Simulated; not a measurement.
# Ba2In8Ir2, PBE: a self-consistent calculation at fixed positions

Program: an electronic-structure code (development build), plane waves with its own PAW datasets. The cell is a crystal's, with a point defect. It was generated, and needn't be a real material.

## Input

Lengths are in Å, energies in eV and positions fractional. Keys for the starting density, mixing and convergence are left out.

```yaml
crystal:
  lattice:
    - [8.623822, 0.038033, -0.253587]
    - [0.019346, 4.176863, 0.060981]
    - [-0.232002, 0.109681, 7.52163]
  atoms:
    - { symbol: Ba, position: [0.277405, 0.030458, 0.585812] }
    - { symbol: Ba, position: [0.756625, 0.970034, 0.386982] }
    - { symbol: In, position: [0.273389, 0.993251, 0.185159] }
    - { symbol: Ir, position: [0.759927, 0.989761, 0.806166] }
    - { symbol: In, position: [0.046131, 0.521649, 0.277502] }
    - { symbol: In, position: [0.467638, 0.510629, 0.273296] }
    - { symbol: In, position: [0.572457, 0.486568, 0.700782] }
    - { symbol: In, position: [0.966305, 0.503645, 0.69386] }
    - { symbol: Ir, position: [0.263071, 0.518265, 0.953437] }
    - { symbol: In, position: [0.754698, 0.444988, 0.073044] }
    - { symbol: In, position: [0.973729, 0.968927, 0.019306] }
    - { symbol: In, position: [0.493971, 0.031583, 0.003527] }
kpoints:
  mp_grid: { grid: [2, 4, 3], shift: [0.5, 0.0, 0.5] }
magnetization:
  spin_polarized: false
scf:
  occupations: { method: fermi_dirac }
  lower_state_search: "off"
hamiltonian:
  pseudopotentials: { kind: paw }
  xc: pbe
basis:
  ecutwfc: 420
```

## Result

- Free energy: -80550.4011 eV per cell, -6712.5334 eV per atom (its zero depends on the PAW datasets)
- Energy extrapolated to zero smearing: -80550.3335 eV per cell
- Valence electrons: 158
- k-points at the start of the run: 12
- Spin: not polarised

Electrons near each atom are the smooth valence density's integral over a sphere (radii in Å: Ba 1.40, In 1.40, Ir 1.40). The spheres may overlap, only waves up to 11 Å⁻¹ are summed, and the values aren't ionic charges.

| Atom | Electrons |
|---|---|
| Ba 1 | 7.46 |
| Ba 2 | 7.54 |
| In 3 | 11.97 |
| Ir 4 | 16.15 |
| In 5 | 11.63 |
| In 6 | 11.70 |
| In 7 | 11.56 |
| In 8 | 11.46 |
| Ir 9 | 15.86 |
| In 10 | 11.72 |
| In 11 | 11.85 |
| In 12 | 11.77 |

Long-wave Fourier components of the smooth valence density, as its integral over the cell times exp(-iG·r), in electrons:

| h k l | d, Å | Re | Im |
|---|---|---|---|
| 1 0 0 | 8.612 | -2.28 | 3.74 |
| 0 0 1 | 7.509 | 34.2 | -0.59 |
| 1 0 -1 | 5.837 | 16.6 | -3.76 |
| 1 0 1 | 5.497 | -19.4 | -1.92 |
| 2 0 0 | 4.306 | -5.14 | 8.26 |
| 0 1 0 | 4.175 | -7.98 | 0.79 |
| 2 0 -1 | 3.837 | -11.5 | 13.0 |
| 1 1 0 | 3.772 | 1.56 | 11.4 |
| 0 0 2 | 3.755 | -10.5 | -6.56 |
| 1 -1 0 | 3.742 | -3.62 | 1.49 |
| 0 1 1 | 3.696 | 8.57 | 1.08 |
| 2 0 1 | 3.642 | -6.65 | 1.16 |
| 0 1 -1 | 3.604 | 5.84 | -3.12 |
| 1 0 -2 | 3.520 | 2.72 | -7.34 |

This state isn't known to be the ground state.
